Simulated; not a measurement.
# O4Na4, PBE: a self-consistent calculation at fixed positions

Program: an electronic-structure code (development build), plane waves with its own PAW datasets. The cell is a known structure type with other elements put in, at an estimated volume. It was generated, and needn't be a real material.

## Input

Lengths are in Å, energies in eV and positions fractional. Keys for the starting density, mixing and convergence are left out.

```yaml
crystal:
  lattice:
    - [5.950252, 0.0, 0.0]
    - [0.0, 3.539637, 0.0]
    - [-1.682223, 0.0, 5.335332]
  atoms:
    - { symbol: O, position: [0.75, 0.25, 0.25] }
    - { symbol: O, position: [0.25, 0.75, 0.25] }
    - { symbol: O, position: [0.25, 0.75, 0.75] }
    - { symbol: O, position: [0.75, 0.25, 0.75] }
    - { symbol: Na, position: [0.0, 0.0, 0.0] }
    - { symbol: Na, position: [0.0, 0.5, 0.5] }
    - { symbol: Na, position: [0.5, 0.0, 0.5] }
    - { symbol: Na, position: [0.5, 0.5, 0.0] }
kpoints:
  mp_grid: { grid: [3, 5, 4], shift: [0.0, 0.5, 0.0] }
magnetization:
  spin_polarized: false
scf:
  occupations: { method: fermi_dirac }
  lower_state_search: "off"
hamiltonian:
  pseudopotentials: { kind: paw }
  xc: pbe
basis:
  ecutwfc: 420
```

## Result

- Free energy: -8206.8031 eV per cell, -1025.8504 eV per atom (its zero depends on the PAW datasets)
- Energy extrapolated to zero smearing: -8206.5864 eV per cell
- Valence electrons: 60
- k-points at the start of the run: 21
- Spin: not polarised

Electrons near each atom are the smooth valence density's integral over a sphere (radii in Å: O 0.95, Na 1.40). The spheres may overlap, only waves up to 11 Å⁻¹ are summed, and the values aren't ionic charges.

| Atom | Electrons |
|---|---|
| O 1 | 5.43 |
| O 2 | 5.43 |
| O 3 | 5.43 |
| O 4 | 5.43 |
| Na 5 | 8.96 |
| Na 6 | 8.96 |
| Na 7 | 8.96 |
| Na 8 | 8.96 |

Long-wave Fourier components of the smooth valence density, as the integral over the cell of the density times exp(-iG·r), in electrons:

| h k l | d, Å | Re | Im |
|---|---|---|---|
| 1 1 0 | 3.003 | 17.9 | 0.00 |
| 1 -1 0 | 3.003 | -17.9 | 0.00 |
| 2 0 0 | 2.837 | 9.07 | 0.00 |
| 1 1 -1 | 2.816 | 26.1 | 0.00 |
| 1 -1 -1 | 2.816 | 26.1 | 0.00 |
| 0 0 2 | 2.668 | 8.77 | 0.00 |
| 1 1 1 | 2.455 | 24.3 | 0.00 |
| 1 -1 1 | 2.455 | 24.3 | 0.00 |
| 2 0 -2 | 2.323 | 38.0 | 0.00 |
| 1 1 -2 | 2.174 | -13.2 | 0.00 |
| 1 -1 -2 | 2.174 | 13.2 | 0.00 |
| 1 1 2 | 1.853 | -10.5 | 0.00 |
| 1 -1 2 | 1.853 | 10.5 | 0.00 |
| 0 2 0 | 1.770 | 9.75 | 0.00 |

This state isn't known to be the ground state.
